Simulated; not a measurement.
# Cr2Br2O2, r2SCAN: a self-consistent calculation at fixed positions

Program: an electronic-structure code (development build), plane waves with its own PAW datasets. The cell is a known structure type with other elements put in, then strained and with its atoms displaced. It was generated, and needn't be a real material.

## Input

Lengths are in Å, energies in eV and positions fractional. Keys for the starting density, mixing and convergence are left out.

```yaml
crystal:
  lattice:
    - [3.626666, 0.026678, 0.000709]
    - [0.026678, 3.586204, 0.019916]
    - [0.001362, 0.038232, 6.966574]
  atoms:
    - { symbol: Cr, position: [0.993858, 0.507076, 0.186362] }
    - { symbol: Cr, position: [0.506099, 0.979787, 0.821547] }
    - { symbol: Br, position: [0.020906, 0.536368, 0.630919] }
    - { symbol: Br, position: [0.509584, 0.993476, 0.374503] }
    - { symbol: O, position: [0.977778, 0.99251, 0.980959] }
    - { symbol: O, position: [0.521356, 0.501962, 0.011004] }
kpoints:
  mp_grid: { grid: [5, 5, 3], shift: [0.0, 0.5, 0.5] }
magnetization:
  spin_polarized: false
scf:
  occupations: { method: fermi_dirac }
  lower_state_search: "off"
hamiltonian:
  pseudopotentials: { kind: paw }
  xc: r2scan
basis:
  ecutwfc: 500
```

## Result

- Free energy: -13484.3572 eV per cell, -2247.3929 eV per atom (its zero depends on the PAW datasets)
- Energy extrapolated to zero smearing: -13484.1987 eV per cell
- Valence electrons: 54
- k-points at the start of the run: 38
- Spin: not polarised

Electrons near each atom are the smooth valence density's integral over a sphere (radii in Å: Cr 1.40, Br 1.40, O 0.95). The spheres may overlap, only waves up to 11 Å⁻¹ are summed, and the values aren't ionic charges.

| Atom | Electrons |
|---|---|
| Cr 1 | 12.85 |
| Cr 2 | 12.98 |
| Br 3 | 6.16 |
| Br 4 | 6.15 |
| O 5 | 5.56 |
| O 6 | 5.55 |

Long-wave Fourier components of the smooth valence density, as its integral over the cell times exp(-iG·r), in electrons:

| h k l | d, Å | Re | Im |
|---|---|---|---|
| 0 0 1 | 6.966 | 13.7 | 0.17 |
| 1 0 0 | 3.626 | -0.01 | 1.88 |
| 0 1 0 | 3.586 | 0.01 | 3.07 |
| 0 0 2 | 3.483 | -3.97 | 1.14 |
| 1 0 1 | 3.217 | 0.07 | -10.3 |
| 1 0 -1 | 3.216 | -0.81 | 13.8 |
| 0 1 1 | 3.203 | -0.94 | 14.1 |
| 0 1 -1 | 3.174 | 1.41 | -13.3 |
| 1 1 0 | 2.569 | -12.8 | 0.20 |
| 1 -1 0 | 2.531 | -12.5 | 0.58 |
| 1 0 2 | 2.512 | -1.26 | -14.0 |
| 0 1 2 | 2.512 | 0.47 | 16.7 |
| 1 0 -2 | 2.512 | -0.37 | 15.2 |
| 0 1 -2 | 2.485 | 0.92 | -17.9 |

This state isn't known to be the ground state.
